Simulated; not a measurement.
# Rb4Mo2O10, r2SCAN: a self-consistent calculation at fixed positions

Program: an electronic-structure code (development build), plane waves with its own PAW datasets. The cell is a known structure type with other elements put in, then strained and with its atoms displaced. It was generated, and needn't be a real material.

## Input

Lengths are in Å, energies in eV and positions fractional. Keys for the starting density, mixing and convergence are left out.

```yaml
crystal:
  lattice:
    - [-0.031057, 6.282922, -0.001725]
    - [7.722042, -3.179635, -0.012481]
    - [3.26316, -0.014109, -7.255467]
  atoms:
    - { symbol: Rb, position: [0.145625, 0.277447, 0.881815] }
    - { symbol: Rb, position: [0.857977, 0.719233, 0.12146] }
    - { symbol: Rb, position: [0.516118, 0.031845, 0.744893] }
    - { symbol: Rb, position: [0.489864, 0.976455, 0.259119] }
    - { symbol: Mo, position: [0.829014, 0.669626, 0.65353] }
    - { symbol: Mo, position: [0.168744, 0.339199, 0.343814] }
    - { symbol: O, position: [0.092695, 0.16773, 0.599795] }
    - { symbol: O, position: [0.921858, 0.835308, 0.390772] }
    - { symbol: O, position: [0.097975, 0.709435, 0.78274] }
    - { symbol: O, position: [0.386299, 0.288593, 0.220675] }
    - { symbol: O, position: [0.892998, 0.294089, 0.218829] }
    - { symbol: O, position: [0.607625, 0.707442, 0.783423] }
    - { symbol: O, position: [0.70463, 0.397483, 0.699684] }
    - { symbol: O, position: [0.305711, 0.598441, 0.297722] }
    - { symbol: O, position: [0.252247, 0.996929, 0.00228] }
    - { symbol: O, position: [0.751659, 0.997789, 0.007276] }
kpoints:
  mp_grid: { grid: [3, 3, 3], shift: [0.5, 0.5, 0.5] }
magnetization:
  spin_polarized: false
scf:
  occupations: { method: methfessel_paxton, width: 0.0138 }
  lower_state_search: "off"
hamiltonian:
  pseudopotentials: { kind: paw }
  xc: r2scan
basis:
  ecutwfc: 500
```

## Result

- Free energy: -28724.3992 eV per cell, -1795.2749 eV per atom (its zero depends on the PAW datasets)
- Energy extrapolated to zero smearing: -28724.3991 eV per cell
- Valence electrons: 124
- k-points at the start of the run: 14
- Spin: not polarised

Electrons near each atom are the smooth valence density's integral over a sphere (radii in Å: Rb 1.40, Mo 1.40, O 0.95). The spheres may overlap, only waves up to 11 Å⁻¹ are summed, and the values aren't ionic charges.

| Atom | Electrons |
|---|---|
| Rb 1 | 7.51 |
| Rb 2 | 7.52 |
| Rb 3 | 7.52 |
| Rb 4 | 7.52 |
| Mo 5 | 12.82 |
| Mo 6 | 12.98 |
| O 7 | 5.54 |
| O 8 | 5.52 |
| O 9 | 5.48 |
| O 10 | 5.50 |
| O 11 | 5.48 |
| O 12 | 5.51 |
| O 13 | 5.50 |
| O 14 | 5.56 |
| O 15 | 5.34 |
| O 16 | 5.33 |

Long-wave Fourier components of the smooth valence density, as its integral over the cell times exp(-iG·r), in electrons:

| h k l | d, Å | Re | Im |
|---|---|---|---|
| 0 0 1 | 7.250 | 0.34 | -0.92 |
| 0 1 0 | 7.023 | 1.96 | -0.07 |
| 0 1 1 | 6.575 | -0.93 | 0.39 |
| 1 -1 0 | 5.755 | 13.4 | -0.40 |
| 1 0 0 | 5.715 | 12.1 | 0.00 |
| 1 -1 -1 | 4.929 | -22.5 | -0.17 |
| 1 0 1 | 4.907 | -21.8 | -0.15 |
| 0 1 -1 | 4.246 | 23.4 | 0.19 |
| 1 -1 1 | 4.178 | 9.91 | 0.21 |
| 1 0 -1 | 4.161 | 9.56 | 0.37 |
| 0 1 2 | 3.952 | 21.4 | -0.40 |
| 1 -2 -1 | 3.919 | 13.7 | 0.36 |
| 1 1 1 | 3.883 | 14.2 | -0.14 |
| 0 2 1 | 3.841 | 26.9 | -1.44 |

This state isn't known to be the ground state.
